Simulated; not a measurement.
# Na4I4, B3LYP: a self-consistent calculation at fixed positions

Program: an electronic-structure code (development build), plane waves with its own PAW datasets. The cell is strained, with displaced atoms. It was generated, and needn't be a real material.

## Input

Lengths are in Å, energies in eV and positions fractional. Keys for the starting density, mixing and convergence are left out.

```yaml
crystal:
  lattice:
    - [7.131495, -0.132425, 0.067307]
    - [-0.132678, 7.189287, -0.040189]
    - [0.0684, -0.043063, 7.335935]
  atoms:
    - { symbol: Na, position: [0.19339, 0.242962, 0.245151] }
    - { symbol: Na, position: [0.720889, 0.761702, 0.268817] }
    - { symbol: Na, position: [0.297016, 0.783663, 0.766122] }
    - { symbol: Na, position: [0.764286, 0.277928, 0.741907] }
    - { symbol: I, position: [0.510619, 0.464397, 0.981647] }
    - { symbol: I, position: [0.579159, 0.976471, 0.512734] }
    - { symbol: I, position: [0.05176, 0.513726, 0.544405] }
    - { symbol: I, position: [0.974675, 0.016817, 0.985183] }
kpoints:
  mp_grid: { grid: [2, 2, 1], shift: [0, 0, 0] }
magnetization:
  spin_polarized: false
scf:
  occupations: { method: fermi_dirac }
hamiltonian:
  pseudopotentials: { kind: paw }
  xc: b3lyp
basis:
  ecutwfc: 420
```

## Result

The hybrid ran on the mesh above. Its free energy and density were then corrected to a 3×3×3 mesh, by adding the change that a BLYP run showed between the two meshes.

- Free energy: -36083.1837 eV per cell, -4510.3980 eV per atom (its zero depends on the PAW datasets)
- Valence electrons: 104
- k-points at the start of the run: 4
- Spin: not polarised

Electrons near each atom are the smooth valence density's integral over a sphere (radii in Å: Na 1.40, I 1.40). The spheres may overlap, only waves up to 11 Å⁻¹ are summed, and the values aren't ionic charges.

| Atom | Electrons |
|---|---|
| Na 1 | 8.18 |
| Na 2 | 8.28 |
| Na 3 | 8.18 |
| Na 4 | 8.28 |
| I 5 | 15.15 |
| I 6 | 15.20 |
| I 7 | 15.15 |
| I 8 | 15.15 |

Long-wave Fourier components of the smooth valence density, as its integral over the cell times exp(-iG·r), in electrons:

| h k l | d, Å | Re | Im |
|---|---|---|---|
| 0 0 1 | 7.335 | 0.18 | 8.83 |
| 0 1 0 | 7.185 | 1.40 | -1.54 |
| 1 0 0 | 7.127 | 0.63 | 6.66 |
| 0 1 -1 | 5.161 | 0.04 | -4.17 |
| 1 0 1 | 5.159 | -0.24 | -1.95 |
| 1 -1 0 | 5.156 | 1.58 | 15.9 |
| 0 1 1 | 5.105 | 0.10 | -11.5 |
| 1 0 -1 | 5.065 | -0.96 | -1.00 |
| 1 1 0 | 4.969 | 1.24 | 3.71 |
| 1 -1 1 | 4.261 | 49.1 | -41.7 |
| 1 -1 -1 | 4.177 | 43.0 | 19.4 |
| 1 1 1 | 4.124 | 49.1 | 19.0 |
| 1 1 -1 | 4.104 | 49.4 | -32.7 |
| 0 0 2 | 3.667 | 16.8 | -1.35 |

This state isn't known to be the ground state.
